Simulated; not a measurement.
# Ta4Ga10, r2SCAN: a self-consistent calculation at fixed positions

Program: an electronic-structure code (development build), plane waves with its own PAW datasets. The cell is a known structure type with other elements put in, then strained and with its atoms displaced. It was generated, and needn't be a real material.

## Input

Lengths are in Å, energies in eV and positions fractional. Keys for the starting density, mixing and convergence are left out.

```yaml
crystal:
  lattice:
    - [9.074924, 0.162024, 0.227723]
    - [0.162024, 9.117951, -0.028647]
    - [0.068383, -0.008602, 2.779245]
  atoms:
    - { symbol: Ta, position: [0.322921, 0.816023, 0.495487] }
    - { symbol: Ta, position: [0.170863, 0.311408, 0.545202] }
    - { symbol: Ta, position: [0.680116, 0.186178, 0.510404] }
    - { symbol: Ta, position: [0.816634, 0.698204, 0.556577] }
    - { symbol: Ga, position: [0.300931, 0.552272, 0.007444] }
    - { symbol: Ga, position: [0.428108, 0.286991, 0.999683] }
    - { symbol: Ga, position: [0.716124, 0.463257, 0.913156] }
    - { symbol: Ga, position: [0.549645, 0.716381, 0.035262] }
    - { symbol: Ga, position: [0.812123, 0.935141, 0.041578] }
    - { symbol: Ga, position: [0.924025, 0.21278, 0.956191] }
    - { symbol: Ga, position: [0.221884, 0.047582, 0.981208] }
    - { symbol: Ga, position: [0.046392, 0.789411, 0.959659] }
    - { symbol: Ga, position: [0.501366, 0.988757, 0.013648] }
    - { symbol: Ga, position: [0.988224, 0.493622, 0.001716] }
kpoints:
  mp_grid: { grid: [2, 2, 6], shift: [0.0, 0.0, 0.5] }
magnetization:
  spin_polarized: false
scf:
  occupations: { method: fermi_dirac }
  lower_state_search: "off"
hamiltonian:
  pseudopotentials: { kind: paw }
  xc: r2scan
basis:
  ecutwfc: 500
```

## Result

- Free energy: -77681.2311 eV per cell, -5548.6594 eV per atom (its zero depends on the PAW datasets)
- Energy extrapolated to zero smearing: -77681.1577 eV per cell
- Valence electrons: 182
- k-points at the start of the run: 12
- Spin: not polarised

Electrons near each atom are the smooth valence density's integral over a sphere (radii in Å: Ta 1.40, Ga 1.40). The spheres may overlap, only waves up to 11 Å⁻¹ are summed, and the values aren't ionic charges.

| Atom | Electrons |
|---|---|
| Ta 1 | 11.49 |
| Ta 2 | 11.38 |
| Ta 3 | 11.30 |
| Ta 4 | 11.58 |
| Ga 5 | 12.15 |
| Ga 6 | 12.25 |
| Ga 7 | 12.27 |
| Ga 8 | 12.43 |
| Ga 9 | 12.40 |
| Ga 10 | 12.35 |
| Ga 11 | 12.28 |
| Ga 12 | 12.30 |
| Ga 13 | 12.38 |
| Ga 14 | 12.40 |

Long-wave Fourier components of the smooth valence density, as its integral over the cell times exp(-iG·r), in electrons:

| h k l | d, Å | Re | Im |
|---|---|---|---|
| 0 1 0 | 9.113 | 1.03 | 3.01 |
| 1 0 0 | 9.062 | 0.47 | 1.67 |
| 1 1 0 | 6.544 | -10.5 | -2.75 |
| 1 -1 0 | 6.314 | -6.94 | 0.13 |
| 0 2 0 | 4.557 | -9.97 | 4.14 |
| 2 0 0 | 4.531 | -7.35 | 11.7 |
| 1 2 0 | 4.131 | 4.89 | 1.93 |
| 2 1 0 | 4.117 | -4.22 | 4.18 |
| 1 -2 0 | 4.014 | -5.67 | -4.50 |
| 2 -1 0 | 4.000 | 5.27 | -2.73 |
| 2 2 0 | 3.272 | -20.3 | 4.18 |
| 2 -2 0 | 3.157 | -16.3 | -3.83 |
| 0 3 0 | 3.038 | -5.15 | 3.17 |
| 3 0 0 | 3.021 | -0.64 | 3.00 |

This state isn't known to be the ground state.
